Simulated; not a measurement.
# CaSb, PBE0 with spin-orbit coupling: a self-consistent calculation at fixed positions

Program: an electronic-structure code (development build), plane waves with its own PAW datasets. The cell is a known structure type with other elements put in, at an estimated volume. It was generated, and needn't be a real material.

## Input

Lengths are in Å, energies in eV and positions fractional. Keys for the starting density, mixing and convergence are left out.

```yaml
crystal:
  lattice:
    - [3.688818, 0.0, 0.0]
    - [0.0, 3.688818, 0.0]
    - [0.0, 0.0, 3.688818]
  atoms:
    - { symbol: Ca, position: [0.5, 0.5, 0.5] }
    - { symbol: Sb, position: [0.0, 0.0, 0.0] }
kpoints:
  mp_grid: { grid: [3, 3, 3], shift: [0, 0, 0] }
magnetization:
  noncollinear: true
  spin_orbit: true
scf:
  occupations: { method: gaussian, width: 0.0992 }
hamiltonian:
  pseudopotentials: { kind: paw_fr }
  xc: pbe0
basis:
  ecutwfc: 420
```

## Result

The hybrid ran on the mesh above. Its free energy and density were then corrected to a 5×5×5 mesh, by adding the change that a PBE run showed between the two meshes.

- Free energy: -8305.1482 eV per cell, -4152.5741 eV per atom (its zero depends on the PAW datasets)
- Valence electrons: 25
- k-points at the start of the run: 4
- Spin: spinor wavefunctions, with every site's spin moment under 0.01 μB

Electrons near each atom are the smooth valence density's integral over a sphere (radii in Å: Ca 1.40, Sb 1.40). The spheres may overlap, only waves up to 11 Å⁻¹ are summed, and the values aren't ionic charges.

| Atom | Electrons |
|---|---|
| Ca 1 | 8.48 |
| Sb 2 | 13.24 |

Long-wave Fourier components of the smooth valence density, as its integral over the cell times exp(-iG·r), in electrons:

| h k l | d, Å | Re | Im |
|---|---|---|---|
| 0 0 1 | 3.689 | 3.93 | 0.00 |
| 0 1 0 | 3.689 | 3.93 | 0.00 |
| 1 0 0 | 3.689 | 3.93 | 0.00 |
| 0 1 1 | 2.608 | 12.7 | 0.00 |
| 0 1 -1 | 2.608 | 12.7 | 0.00 |
| 1 0 1 | 2.608 | 12.7 | 0.00 |
| 1 0 -1 | 2.608 | 12.7 | 0.00 |
| 1 1 0 | 2.608 | 12.7 | 0.00 |
| 1 -1 0 | 2.608 | 12.7 | 0.00 |
| 1 1 1 | 2.130 | 2.25 | 0.00 |
| 1 1 -1 | 2.130 | 2.25 | 0.00 |
| 1 -1 1 | 2.130 | 2.25 | 0.00 |
| 1 -1 -1 | 2.130 | 2.25 | 0.00 |
| 0 0 2 | 1.844 | 8.36 | 0.00 |

This state isn't known to be the ground state.
